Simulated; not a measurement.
# O10Ca2Mo4, r2SCAN: a self-consistent calculation at fixed positions

Program: an electronic-structure code (development build), plane waves with its own PAW datasets. The cell is a known structure type with other elements put in, at an estimated volume. It was generated, and needn't be a real material.

## Input

Lengths are in Å, energies in eV and positions fractional. Keys for the starting density, mixing and convergence are left out.

```yaml
crystal:
  lattice:
    - [3.12783, 4.321149, 0.0]
    - [3.286227, -4.321149, 0.0]
    - [3.770758, 0.164271, -6.211852]
  atoms:
    - { symbol: O, position: [0.824, 0.182, 0.749] }
    - { symbol: O, position: [0.176, 0.818, 0.251] }
    - { symbol: Ca, position: [0.1063, 0.9451, 0.7336] }
    - { symbol: Ca, position: [0.8937, 0.0549, 0.2664] }
    - { symbol: Mo, position: [0.5, 0.0, 0.0] }
    - { symbol: O, position: [0.194, 0.302, 0.385] }
    - { symbol: O, position: [0.806, 0.698, 0.615] }
    - { symbol: Mo, position: [0.0, 0.5, 0.5] }
    - { symbol: O, position: [0.316, 0.666, 0.566] }
    - { symbol: O, position: [0.684, 0.334, 0.434] }
    - { symbol: O, position: [0.323, 0.717, 0.921] }
    - { symbol: O, position: [0.677, 0.283, 0.079] }
    - { symbol: O, position: [0.707, 0.795, 0.094] }
    - { symbol: O, position: [0.293, 0.205, 0.906] }
    - { symbol: Mo, position: [0.4327, 0.5617, 0.7563] }
    - { symbol: Mo, position: [0.5673, 0.4383, 0.2437] }
kpoints:
  mp_grid: { grid: [4, 4, 3], shift: [0.0, 0.5, 0.5] }
magnetization:
  spin_polarized: false
scf:
  occupations: { method: methfessel_paxton, width: 0.0198 }
  lower_state_search: "off"
hamiltonian:
  pseudopotentials: { kind: paw }
  xc: r2scan
basis:
  ecutwfc: 500
```

## Result

- Free energy: -29199.6285 eV per cell, -1824.9768 eV per atom (its zero depends on the PAW datasets)
- Energy extrapolated to zero smearing: -29199.6284 eV per cell
- Valence electrons: 136
- k-points at the start of the run: 24
- Spin: not polarised

Electrons near each atom are the smooth valence density's integral over a sphere (radii in Å: O 0.95, Ca 1.40, Mo 1.40). The spheres may overlap, only waves up to 11 Å⁻¹ are summed, and the values aren't ionic charges.

| Atom | Electrons |
|---|---|
| O 1 | 6.05 |
| O 2 | 6.05 |
| Ca 3 | 8.65 |
| Ca 4 | 8.65 |
| Mo 5 | 14.74 |
| O 6 | 6.06 |
| O 7 | 6.06 |
| Mo 8 | 14.67 |
| O 9 | 6.00 |
| O 10 | 6.00 |
| O 11 | 6.03 |
| O 12 | 6.03 |
| O 13 | 6.06 |
| O 14 | 6.06 |
| Mo 15 | 15.53 |
| Mo 16 | 15.53 |

Long-wave Fourier components of the smooth valence density, as its integral over the cell times exp(-iG·r), in electrons:

| h k l | d, Å | Re | Im |
|---|---|---|---|
| 0 0 1 | 6.212 | -0.35 | 0.00 |
| 0 1 1 | 4.888 | 14.4 | 0.00 |
| 1 0 1 | 4.859 | -13.0 | 0.00 |
| 0 1 0 | 4.691 | -8.95 | 0.00 |
| 1 0 0 | 4.568 | -10.7 | 0.00 |
| 1 -1 0 | 4.320 | -2.85 | 0.00 |
| 1 -1 1 | 3.591 | -9.54 | 0.00 |
| 1 -1 -1 | 3.503 | 8.43 | 0.00 |
| 1 0 2 | 3.359 | 13.6 | 0.00 |
| 0 1 2 | 3.332 | 12.6 | 0.00 |
| 1 1 1 | 3.193 | 2.28 | 0.00 |
| 0 1 -1 | 3.149 | 31.4 | 0.00 |
| 0 0 2 | 3.106 | -4.66 | 0.00 |
| 1 0 -1 | 3.081 | -33.8 | 0.00 |

This state isn't known to be the ground state.
